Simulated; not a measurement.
# N3O6CdCs, PBE: a self-consistent calculation at fixed positions

Program: an electronic-structure code (development build), plane waves with its own PAW datasets. The cell matches entry 1531096 of the Crystallography Open Database, at 1.049 times its volume per atom.

## Input

Lengths are in Å, energies in eV and positions fractional. Keys for the starting density, mixing and convergence are left out.

```yaml
crystal:
  lattice:
    - [3.927657, 2.26763, 3.189681]
    - [-3.927657, 2.26763, 3.189681]
    - [0.0, -4.535271, 3.189681]
  atoms:
    - { symbol: "N", position: [0.0395, 0.0897, 0.4851] }
    - { symbol: "N", position: [0.4851, 0.0395, 0.0897] }
    - { symbol: "N", position: [0.0897, 0.4851, 0.0395] }
    - { symbol: O, position: [0.8699, 0.0041, 0.6095] }
    - { symbol: O, position: [0.6095, 0.8699, 0.0041] }
    - { symbol: O, position: [0.0041, 0.6095, 0.8699] }
    - { symbol: Cd, position: [0.0194, 0.0193, 0.0194] }
    - { symbol: O, position: [0.2497, 0.0769, 0.5715] }
    - { symbol: O, position: [0.5715, 0.2497, 0.0769] }
    - { symbol: O, position: [0.0769, 0.5715, 0.2497] }
    - { symbol: Cs, position: [0.5553, 0.5552, 0.5553] }
kpoints:
  mp_grid: { grid: [3, 3, 3], shift: [0.5, 0.5, 0.5] }
magnetization:
  spin_polarized: false
scf:
  occupations: { method: fermi_dirac }
  lower_state_search: "off"
hamiltonian:
  pseudopotentials: { kind: paw }
  xc: pbe
basis:
  ecutwfc: 420
```

## Result

- Free energy: -18473.4399 eV per cell, -1679.4036 eV per atom (its zero depends on the PAW datasets)
- Energy extrapolated to zero smearing: -18473.4398 eV per cell
- Valence electrons: 80
- k-points at the start of the run: 14
- Spin: not polarised

Electrons near each atom are the smooth valence density's integral over a sphere (radii in Å: N 1.02, O 0.95, Cd 1.40, Cs 1.40). The spheres may overlap, only waves up to 11 Å⁻¹ are summed, and the values aren't ionic charges.

| Atom | Electrons |
|---|---|
| N 1 | 5.94 |
| N 2 | 5.94 |
| N 3 | 5.94 |
| O 4 | 5.93 |
| O 5 | 5.93 |
| O 6 | 5.93 |
| Cd 7 | 18.48 |
| O 8 | 5.91 |
| O 9 | 5.91 |
| O 10 | 5.91 |
| Cs 11 | 6.70 |

Long-wave Fourier components of the smooth valence density, as its integral over the cell times exp(-iG·r), in electrons:

| h k l | d, Å | Re | Im |
|---|---|---|---|
| 0 0 1 | 5.545 | 19.8 | -2.09 |
| 0 1 0 | 5.545 | 19.8 | -2.09 |
| 1 0 0 | 5.545 | 19.8 | -2.09 |
| 1 -1 0 | 3.928 | 11.5 | -0.93 |
| 0 1 -1 | 3.928 | 11.5 | -0.90 |
| 1 0 -1 | 3.928 | 11.5 | 0.91 |
| 0 1 1 | 3.913 | 5.66 | 3.11 |
| 1 0 1 | 3.913 | 5.65 | 3.10 |
| 1 1 0 | 3.913 | 5.66 | 3.11 |
| 1 -1 1 | 3.205 | -5.98 | 7.00 |
| 1 -1 -1 | 3.205 | -5.98 | -7.01 |
| 1 1 -1 | 3.205 | -5.98 | 7.01 |
| 1 1 1 | 3.190 | 1.28 | 10.8 |
| 0 0 2 | 2.772 | 26.2 | -14.7 |

This state isn't known to be the ground state.
